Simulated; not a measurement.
# P2Ta6, PBE: a self-consistent calculation at fixed positions

Program: an electronic-structure code (development build), plane waves with its own PAW datasets. The cell is a known structure type with other elements put in, at an estimated volume. It was generated, and needn't be a real material.

## Input

Lengths are in Å, energies in eV and positions fractional. Keys for the starting density, mixing and convergence are left out.

```yaml
crystal:
  lattice:
    - [5.18922, 0.0, 0.0]
    - [0.0, 5.18922, 0.0]
    - [0.0, 0.0, 5.18922]
  atoms:
    - { symbol: P, position: [0.0, 0.0, 0.0] }
    - { symbol: P, position: [0.5, 0.5, 0.5] }
    - { symbol: Ta, position: [0.25, 0.0, 0.5] }
    - { symbol: Ta, position: [0.5, 0.75, 0.0] }
    - { symbol: Ta, position: [0.75, 0.0, 0.5] }
    - { symbol: Ta, position: [0.5, 0.25, 0.0] }
    - { symbol: Ta, position: [0.0, 0.5, 0.75] }
    - { symbol: Ta, position: [0.0, 0.5, 0.25] }
kpoints:
  mp_grid: { grid: [4, 4, 4], shift: [0.5, 0.5, 0.5] }
magnetization:
  spin_polarized: false
scf:
  occupations: { method: methfessel_paxton, width: 0.016 }
  lower_state_search: "off"
hamiltonian:
  pseudopotentials: { kind: paw }
  xc: pbe
basis:
  ecutwfc: 420
```

## Result

- Free energy: -61106.5326 eV per cell, -7638.3166 eV per atom (its zero depends on the PAW datasets)
- Energy extrapolated to zero smearing: -61106.5323 eV per cell
- Valence electrons: 88
- k-points at the start of the run: 4
- Spin: not polarised

Electrons near each atom are the smooth valence density's integral over a sphere (radii in Å: P 1.39, Ta 1.40). The spheres may overlap, only waves up to 11 Å⁻¹ are summed, and the values aren't ionic charges.

| Atom | Electrons |
|---|---|
| P 1 | 4.57 |
| P 2 | 4.57 |
| Ta 3 | 11.33 |
| Ta 4 | 11.33 |
| Ta 5 | 11.33 |
| Ta 6 | 11.33 |
| Ta 7 | 11.33 |
| Ta 8 | 11.33 |

Long-wave Fourier components of the smooth valence density, as the integral over the cell of the density times exp(-iG·r), in electrons:

| h k l | d, Å | Re | Im |
|---|---|---|---|
| 0 1 1 | 3.669 | -11.3 | 0.00 |
| 0 1 -1 | 3.669 | -11.3 | 0.00 |
| 1 0 1 | 3.669 | -11.3 | 0.00 |
| 1 0 -1 | 3.669 | -11.3 | 0.00 |
| 1 1 0 | 3.669 | -11.3 | 0.00 |
| 1 -1 0 | 3.669 | -11.3 | 0.00 |
| 0 0 2 | 2.595 | 13.4 | 0.00 |
| 0 2 0 | 2.595 | 13.4 | 0.00 |
| 2 0 0 | 2.595 | 13.4 | 0.00 |
| 0 1 2 | 2.321 | 18.0 | 0.00 |
| 0 1 -2 | 2.321 | 18.0 | 0.00 |
| 0 2 1 | 2.321 | -18.0 | 0.00 |
| 0 2 -1 | 2.321 | -18.0 | 0.00 |
| 1 0 2 | 2.321 | -18.0 | 0.00 |

This state isn't known to be the ground state.
